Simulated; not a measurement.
# F6VHf, PBE: a self-consistent calculation at fixed positions

Program: an electronic-structure code (development build), plane waves with its own PAW datasets. The cell matches entry 1532184 of the Crystallography Open Database, at 1.027 times its volume per atom.

## Input

Lengths are in Å, energies in eV and positions fractional. Keys for the starting density, mixing and convergence are left out.

```yaml
crystal:
  lattice:
    - [0.0, 4.056676, 4.056676]
    - [4.056676, 0.0, 4.056676]
    - [4.056676, 4.056676, 0.0]
  atoms:
    - { symbol: F, position: [0.24491, 0.24491, 0.75509] }
    - { symbol: F, position: [0.75509, 0.75509, 0.24491] }
    - { symbol: F, position: [0.75509, 0.24491, 0.24491] }
    - { symbol: F, position: [0.24491, 0.75509, 0.75509] }
    - { symbol: F, position: [0.24491, 0.75509, 0.24491] }
    - { symbol: F, position: [0.75509, 0.24491, 0.75509] }
    - { symbol: V, position: [0.5, 0.5, 0.5] }
    - { symbol: Hf, position: [0.0, 0.0, 0.0] }
kpoints:
  mp_grid: { grid: [4, 4, 4], shift: [0.0, 0.0, 0.0] }
magnetization:
  spin_polarized: false
scf:
  occupations: { method: fermi_dirac }
  lower_state_search: "off"
hamiltonian:
  pseudopotentials: { kind: paw }
  xc: pbe
basis:
  ecutwfc: 420
```

## Result

- Free energy: -23492.0418 eV per cell, -2936.5052 eV per atom (its zero depends on the PAW datasets)
- Energy extrapolated to zero smearing: -23491.8644 eV per cell
- Valence electrons: 81
- k-points at the start of the run: 8
- Spin: not polarised

Electrons near each atom are the smooth valence density's integral over a sphere (radii in Å: F 0.96, V 1.40, Hf 1.40). The spheres may overlap, only waves up to 11 Å⁻¹ are summed, and the values aren't ionic charges.

| Atom | Electrons |
|---|---|
| F 1 | 6.76 |
| F 2 | 6.76 |
| F 3 | 6.76 |
| F 4 | 6.76 |
| F 5 | 6.76 |
| F 6 | 6.76 |
| V 7 | 12.20 |
| Hf 8 | 24.64 |

Long-wave Fourier components of the smooth valence density, as its integral over the cell times exp(-iG·r), in electrons:

| h k l | d, Å | Re | Im |
|---|---|---|---|
| 0 0 1 | 4.684 | 12.1 | 0.00 |
| 0 1 0 | 4.684 | 12.1 | 0.00 |
| 1 0 0 | 4.684 | 12.1 | 0.00 |
| 1 1 1 | 4.684 | 12.1 | 0.00 |
| 0 1 1 | 4.057 | 42.3 | 0.00 |
| 1 0 1 | 4.057 | 42.3 | 0.00 |
| 1 1 0 | 4.057 | 42.3 | 0.00 |
| 0 1 -1 | 2.869 | 14.2 | 0.00 |
| 1 0 -1 | 2.869 | 14.2 | 0.00 |
| 1 1 2 | 2.869 | 14.2 | 0.00 |
| 1 2 1 | 2.869 | 14.2 | 0.00 |
| 1 -1 0 | 2.869 | 14.2 | 0.00 |
| 2 1 1 | 2.869 | 14.2 | 0.00 |
| 0 1 2 | 2.446 | 7.51 | 0.00 |

This state isn't known to be the ground state.
